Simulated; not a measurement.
# B2, r2SCAN: a self-consistent calculation at fixed positions

Program: an electronic-structure code (development build), plane waves with its own PAW datasets. The cell is a known structure type with other elements put in, then strained and with its atoms displaced. It was generated, and needn't be a real material.

## Input

Lengths are in Å, energies in eV and positions fractional. Keys for the starting density, mixing and convergence are left out.

```yaml
crystal:
  lattice:
    - [-0.006391, 1.982864, 1.991655]
    - [1.997117, 0.00322, 1.982044]
    - [2.021154, 1.99729, -0.020817]
  atoms:
    - { symbol: B, position: [0.973356, 0.991261, 0.029618] }
    - { symbol: B, position: [0.247604, 0.261444, 0.228569] }
kpoints:
  mp_grid: { grid: [8, 8, 8], shift: [0.0, 0.0, 0.0] }
magnetization:
  spin_polarized: false
scf:
  occupations: { method: fermi_dirac }
  lower_state_search: "off"
hamiltonian:
  pseudopotentials: { kind: paw }
  xc: r2scan
basis:
  ecutwfc: 500
```

## Result

- Free energy: -311.0601 eV per cell, -155.5301 eV per atom (its zero depends on the PAW datasets)
- Energy extrapolated to zero smearing: -311.0472 eV per cell
- Valence electrons: 6
- k-points at the start of the run: 260
- Spin: not polarised

Electrons near each atom are the smooth valence density's integral over a sphere (radii in Å: B 1.15). The spheres may overlap, only waves up to 11 Å⁻¹ are summed, and the values aren't ionic charges.

| Atom | Electrons |
|---|---|
| B 1 | 3.23 |
| B 2 | 3.23 |

Long-wave Fourier components of the smooth valence density, as its integral over the cell times exp(-iG·r), in electrons:

| h k l | d, Å | Re | Im |
|---|---|---|---|
| 0 0 1 | 2.331 | 0.97 | -1.02 |
| 1 0 0 | 2.309 | 0.77 | -0.64 |
| 1 1 1 | 2.299 | 0.72 | 0.81 |
| 0 1 0 | 2.295 | 0.70 | -0.71 |
| 0 1 1 | 2.012 | 0.00 | -0.12 |
| 1 1 0 | 1.997 | -0.01 | 0.18 |
| 1 0 1 | 1.988 | 0.01 | -0.11 |
| 1 0 -1 | 1.428 | 0.07 | 0.01 |
| 1 1 2 | 1.421 | 0.10 | 0.00 |
| 0 1 -1 | 1.413 | 0.07 | 0.00 |
| 1 -1 0 | 1.408 | -0.06 | -0.01 |
| 1 2 1 | 1.407 | -0.03 | 0.00 |
| 2 1 1 | 1.405 | -0.03 | 0.00 |
| 0 1 2 | 1.220 | -0.06 | -0.06 |

This state isn't known to be the ground state.
